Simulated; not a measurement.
# PrHg2, r2SCAN: a self-consistent calculation at fixed positions

Program: an electronic-structure code (development build), plane waves with its own PAW datasets. The cell is a known structure type with other elements put in, at an estimated volume. It was generated, and needn't be a real material.

## Input

Lengths are in Å, energies in eV and positions fractional. Keys for the starting density, mixing and convergence are left out.

```yaml
crystal:
  lattice:
    - [4.903173, 0.0, 0.0]
    - [-2.451587, 4.246275, 0.0]
    - [0.0, 0.0, 3.512188]
  atoms:
    - { symbol: Pr, position: [0.0, 0.0, 0.0] }
    - { symbol: Hg, position: [0.3333, 0.6667, 0.5] }
    - { symbol: Hg, position: [0.6666, 0.3333, 0.5] }
kpoints:
  mp_grid: { grid: [4, 4, 5], shift: [0.0, 0.0, 0.0] }
magnetization:
  spin_polarized: false
scf:
  occupations: { method: fermi_dirac, width: 0.0231 }
  lower_state_search: standard
hamiltonian:
  pseudopotentials: { kind: paw }
  xc: r2scan
basis:
  ecutwfc: 500
```

## Result

- Free energy: -34604.3017 eV per cell, -11534.7672 eV per atom (its zero depends on the PAW datasets)
- Energy extrapolated to zero smearing: -34604.2873 eV per cell
- Valence electrons: 53
- k-points at the start of the run: 21
- Spin: not polarised

Electrons near each atom are the smooth valence density's integral over a sphere (radii in Å: Pr 1.40, Hg 1.40). The spheres may overlap, only waves up to 11 Å⁻¹ are summed, and the values aren't ionic charges.

| Atom | Electrons |
|---|---|
| Pr 1 | 10.40 |
| Hg 2 | 18.74 |
| Hg 3 | 18.74 |

Long-wave Fourier components of the smooth valence density, as its integral over the cell times exp(-iG·r), in electrons:

| h k l | d, Å | Re | Im |
|---|---|---|---|
| 0 1 0 | 4.246 | -7.47 | 0.00 |
| 1 0 0 | 4.246 | -7.48 | 0.00 |
| 1 -1 0 | 4.246 | -7.48 | 0.00 |
| 0 0 1 | 3.512 | -21.4 | 0.00 |
| 0 1 1 | 2.706 | 16.1 | 0.00 |
| 0 1 -1 | 2.706 | 16.1 | 0.00 |
| 1 0 1 | 2.706 | 16.1 | 0.00 |
| 1 0 -1 | 2.706 | 16.1 | 0.00 |
| 1 -1 1 | 2.706 | 16.1 | 0.00 |
| 1 -1 -1 | 2.706 | 16.1 | 0.00 |
| 1 1 0 | 2.452 | 24.4 | 0.01 |
| 1 -2 0 | 2.452 | 24.4 | 0.01 |
| 2 -1 0 | 2.452 | 24.4 | 0.01 |
| 0 2 0 | 2.123 | -5.55 | 0.00 |

This state isn't known to be the ground state.
